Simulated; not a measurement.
# O3Ge2K2, HSE06: a self-consistent calculation at fixed positions

Program: an electronic-structure code (development build), plane waves with its own PAW datasets. The cell is a known structure type with other elements put in, then strained and with its atoms displaced. It was generated, and needn't be a real material.

## Input

Lengths are in Å, energies in eV and positions fractional. Keys for the starting density, mixing and convergence are left out.

```yaml
crystal:
  lattice:
    - [2.670469, 1.675874, 4.432343]
    - [-2.899714, 1.84464, 4.515156]
    - [0.031533, -3.315979, 4.399556]
  atoms:
    - { symbol: O, position: [0.015685, 0.998131, 0.499677] }
    - { symbol: O, position: [0.512081, 0.988451, 0.991318] }
    - { symbol: O, position: [0.000322, 0.551177, 0.964859] }
    - { symbol: Ge, position: [0.239086, 0.242226, 0.214077] }
    - { symbol: Ge, position: [0.718605, 0.767981, 0.789229] }
    - { symbol: K, position: [0.009598, 0.989176, 0.994106] }
    - { symbol: K, position: [0.526811, 0.473025, 0.523978] }
kpoints:
  mp_grid: { grid: [3, 2, 2], shift: [0, 0, 0] }
magnetization:
  spin_polarized: false
scf:
  occupations: { method: fermi_dirac }
hamiltonian:
  pseudopotentials: { kind: paw }
  xc: hse06
basis:
  ecutwfc: 420
```

## Result

The hybrid ran on the mesh above. Its free energy and density were then corrected to a 4×4×4 mesh, by adding the change that a PBE run showed between the two meshes.

- Free energy: -13372.0086 eV per cell, -1910.2869 eV per atom (its zero depends on the PAW datasets)
- Valence electrons: 64
- k-points at the start of the run: 8
- Spin: not polarised

Electrons near each atom are the smooth valence density's integral over a sphere (radii in Å: O 0.95, Ge 1.40, K 1.40). The spheres may overlap, only waves up to 11 Å⁻¹ are summed, and the values aren't ionic charges.

| Atom | Electrons |
|---|---|
| O 1 | 5.66 |
| O 2 | 5.93 |
| O 3 | 5.77 |
| Ge 4 | 13.28 |
| Ge 5 | 14.11 |
| K 6 | 7.93 |
| K 7 | 7.88 |

Long-wave Fourier components of the smooth valence density, as its integral over the cell times exp(-iG·r), in electrons:

| h k l | d, Å | Re | Im |
|---|---|---|---|
| 0 1 0 | 4.744 | 7.66 | 1.51 |
| 0 0 1 | 4.693 | 10.6 | 2.72 |
| 1 0 0 | 4.468 | 4.02 | 0.36 |
| 1 1 1 | 4.446 | -21.5 | 1.56 |
| 1 1 0 | 4.092 | -14.2 | -0.92 |
| 1 0 1 | 3.927 | -14.5 | -2.99 |
| 0 1 1 | 3.894 | -13.7 | 2.72 |
| 0 1 -1 | 2.965 | 24.8 | 3.69 |
| 1 2 1 | 2.826 | 22.2 | -0.36 |
| 1 0 -1 | 2.816 | 22.7 | 2.04 |
| 1 -1 0 | 2.781 | 23.0 | -0.32 |
| 1 1 2 | 2.750 | 20.8 | -0.99 |
| 2 1 1 | 2.717 | 22.0 | 3.53 |
| 1 2 0 | 2.514 | 1.93 | -3.54 |

This state isn't known to be the ground state.
